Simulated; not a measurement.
# Mo6Si2, a composed functional: a self-consistent calculation at fixed positions

Program: an electronic-structure code (development build), plane waves with its own PAW datasets. The cell is a crystal's, with a point defect. It was generated, and needn't be a real material.

## Input

Lengths are in Å, energies in eV and positions fractional. Keys for the starting density, mixing and convergence are left out.

```yaml
crystal:
  lattice:
    - [4.872728, 0.001521, 0.019616]
    - [0.001521, 4.85114, -0.0111]
    - [0.019616, -0.0111, 4.867731]
  atoms:
    - { symbol: Mo, position: [0.254071, 0.001829, 0.498198] }
    - { symbol: Mo, position: [0.502221, 0.751589, 0.000699] }
    - { symbol: Mo, position: [0.745588, 0.990429, 0.504562] }
    - { symbol: Mo, position: [0.498553, 0.243633, 0.994265] }
    - { symbol: Si, position: [0.016376, 0.502994, 0.748892] }
    - { symbol: Mo, position: [0.997996, 0.506156, 0.255806] }
    - { symbol: Mo, position: [0.008702, 0.987588, 0.010124] }
    - { symbol: Si, position: [0.501765, 0.49917, 0.504636] }
kpoints:
  mp_grid: { grid: [4, 4, 4], shift: [0.0, 0.5, 0.5] }
magnetization:
  spin_polarized: false
scf:
  occupations: { method: fermi_dirac, width: 0.0136 }
  lower_state_search: "off"
hamiltonian:
  pseudopotentials: { kind: paw }
  xc: { exchange: { rpw86: 0.54, pbe: 0.46 }, correlation: pbe }
basis:
  ecutwfc: 420
```

## Result

- Free energy: -31152.6342 eV per cell, -3894.0793 eV per atom (its zero depends on the PAW datasets)
- Energy extrapolated to zero smearing: -31152.6324 eV per cell
- Valence electrons: 92
- k-points at the start of the run: 32
- Spin: not polarised

Electrons near each atom are the smooth valence density's integral over a sphere (radii in Å: Mo 1.40, Si 1.40). The spheres may overlap, only waves up to 11 Å⁻¹ are summed, and the values aren't ionic charges.

| Atom | Electrons |
|---|---|
| Mo 1 | 13.11 |
| Mo 2 | 13.12 |
| Mo 3 | 13.08 |
| Mo 4 | 13.08 |
| Si 5 | 3.76 |
| Mo 6 | 12.99 |
| Mo 7 | 13.12 |
| Si 8 | 3.78 |

Long-wave Fourier components of the smooth valence density, as its integral over the cell times exp(-iG·r), in electrons:

| h k l | d, Å | Re | Im |
|---|---|---|---|
| 1 0 0 | 4.873 | -0.54 | -0.64 |
| 0 0 1 | 4.868 | 8.10 | -8.62 |
| 0 1 0 | 4.851 | 17.5 | 1.86 |
| 1 0 1 | 3.458 | -7.30 | -8.73 |
| 0 1 -1 | 3.444 | -7.22 | -6.59 |
| 1 1 0 | 3.439 | -1.80 | 0.58 |
| 1 -1 0 | 3.437 | -0.19 | -1.53 |
| 1 0 -1 | 3.430 | -7.03 | 7.76 |
| 0 1 1 | 3.428 | -5.80 | 7.11 |
| 1 -1 1 | 2.819 | 5.68 | 4.94 |
| 1 1 1 | 2.812 | 6.46 | 6.02 |
| 1 1 -1 | 2.805 | 7.43 | -5.64 |
| 1 -1 -1 | 2.796 | 6.66 | -6.74 |
| 2 0 0 | 2.436 | 13.0 | -0.70 |

This state isn't known to be the ground state.
